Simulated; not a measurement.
# OLiLa, PBE: a self-consistent calculation at fixed positions

Program: an electronic-structure code (development build), plane waves with its own PAW datasets. The cell is a known structure type with other elements put in, then strained and with its atoms displaced. It was generated, and needn't be a real material.

## Input

Lengths are in Å, energies in eV and positions fractional. Keys for the starting density, mixing and convergence are left out.

```yaml
crystal:
  lattice:
    - [-0.001995, 3.149094, 3.150148]
    - [3.156161, -0.002104, 3.150256]
    - [3.154073, 3.147115, -1.6e-05]
  atoms:
    - { symbol: O, position: [0.981415, 0.01423, 0.005175] }
    - { symbol: Li, position: [0.278828, 0.253115, 0.237844] }
    - { symbol: La, position: [0.534939, 0.438582, 0.527119] }
kpoints:
  mp_grid: { grid: [5, 5, 5], shift: [0.5, 0.0, 0.5] }
magnetization:
  spin_polarized: false
scf:
  occupations: { method: fermi_dirac }
  lower_state_search: "off"
hamiltonian:
  pseudopotentials: { kind: paw }
  xc: pbe
basis:
  ecutwfc: 420
```

## Result

- Free energy: -7020.6082 eV per cell, -2340.2027 eV per atom (its zero depends on the PAW datasets)
- Energy extrapolated to zero smearing: -7020.5441 eV per cell
- Valence electrons: 20
- k-points at the start of the run: 63
- Spin: not polarised

Electrons near each atom are the smooth valence density's integral over a sphere (radii in Å: O 0.95, Li 1.40, La 1.40). The spheres may overlap, only waves up to 11 Å⁻¹ are summed, and the values aren't ionic charges.

| Atom | Electrons |
|---|---|
| O 1 | 5.37 |
| Li 2 | 2.86 |
| La 3 | 8.23 |

Long-wave Fourier components of the smooth valence density, as its integral over the cell times exp(-iG·r), in electrons:

| h k l | d, Å | Re | Im |
|---|---|---|---|
| 0 1 0 | 3.641 | 0.03 | -4.44 |
| 1 0 0 | 3.641 | -0.54 | -0.23 |
| 0 0 1 | 3.638 | -0.04 | -1.25 |
| 1 1 1 | 3.638 | -0.03 | 1.97 |
| 0 1 1 | 3.156 | 6.93 | 0.25 |
| 1 1 0 | 3.150 | 7.02 | 1.20 |
| 1 0 1 | 3.149 | 6.73 | -1.06 |
| 1 -1 0 | 2.231 | 6.56 | -0.74 |
| 1 2 1 | 2.230 | 6.83 | 0.24 |
| 1 0 -1 | 2.230 | 6.92 | 0.02 |
| 1 1 2 | 2.228 | 6.93 | -0.56 |
| 0 1 -1 | 2.227 | 6.66 | 0.76 |
| 2 1 1 | 2.227 | 6.84 | -0.53 |
| 0 2 1 | 1.903 | 1.59 | 0.20 |

This state isn't known to be the ground state.
